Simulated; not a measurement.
# SmBi, a composed functional: a self-consistent calculation at fixed positions

Program: an electronic-structure code (development build), plane waves with its own PAW datasets. The cell is strained, with displaced atoms. It was generated, and needn't be a real material.

## Input

Lengths are in Å, energies in eV and positions fractional. Keys for the starting density, mixing and convergence are left out.

```yaml
crystal:
  lattice:
    - [-0.007662, 3.264084, 3.207604]
    - [3.19565, 0.020162, 3.179781]
    - [3.199589, 3.2402, 0.016222]
  atoms:
    - { symbol: Sm, position: [0.985209, 0.001658, 0.967152] }
    - { symbol: Bi, position: [0.465069, 0.518283, 0.49895] }
kpoints:
  mp_grid: { grid: [5, 5, 5], shift: [0.0, 0.0, 0.0] }
magnetization:
  spin_polarized: false
scf:
  occupations: { method: fermi_dirac }
  lower_state_search: "off"
hamiltonian:
  pseudopotentials: { kind: paw }
  xc:
    exchange: { pbe: { weight: 1.0, kappa: 1.242, mu: 0.1035 } }
    correlation: lyp
basis:
  ecutwfc: 420
```

## Result

- Free energy: -20275.7242 eV per cell, -10137.8621 eV per atom (its zero depends on the PAW datasets)
- Energy extrapolated to zero smearing: -20275.3051 eV per cell
- Valence electrons: 31
- k-points at the start of the run: 63
- Spin: not polarised

Electrons near each atom are the smooth valence density's integral over a sphere (radii in Å: Sm 1.40, Bi 1.40). The spheres may overlap, only waves up to 11 Å⁻¹ are summed, and the values aren't ionic charges.

| Atom | Electrons |
|---|---|
| Sm 1 | 13.67 |
| Bi 2 | 13.07 |

Long-wave Fourier components of the smooth valence density, as its integral over the cell times exp(-iG·r), in electrons:

| h k l | d, Å | Re | Im |
|---|---|---|---|
| 1 0 0 | 3.729 | 0.80 | -1.17 |
| 1 1 1 | 3.717 | 0.24 | 1.87 |
| 0 0 1 | 3.692 | 0.39 | 2.05 |
| 0 1 0 | 3.686 | 0.68 | 1.01 |
| 1 0 1 | 3.242 | 17.2 | 4.66 |
| 0 1 1 | 3.201 | 17.4 | 0.86 |
| 1 1 0 | 3.185 | 17.5 | 1.63 |
| 2 1 1 | 2.288 | 11.0 | 4.13 |
| 1 -1 0 | 2.279 | 11.4 | 2.42 |
| 1 1 2 | 2.277 | 10.9 | 3.63 |
| 1 0 -1 | 2.262 | 11.4 | 0.42 |
| 0 1 -1 | 2.257 | 11.4 | -1.99 |
| 1 2 1 | 2.254 | 11.3 | 1.69 |
| 2 0 1 | 1.958 | 0.89 | 0.11 |

This state isn't known to be the ground state.
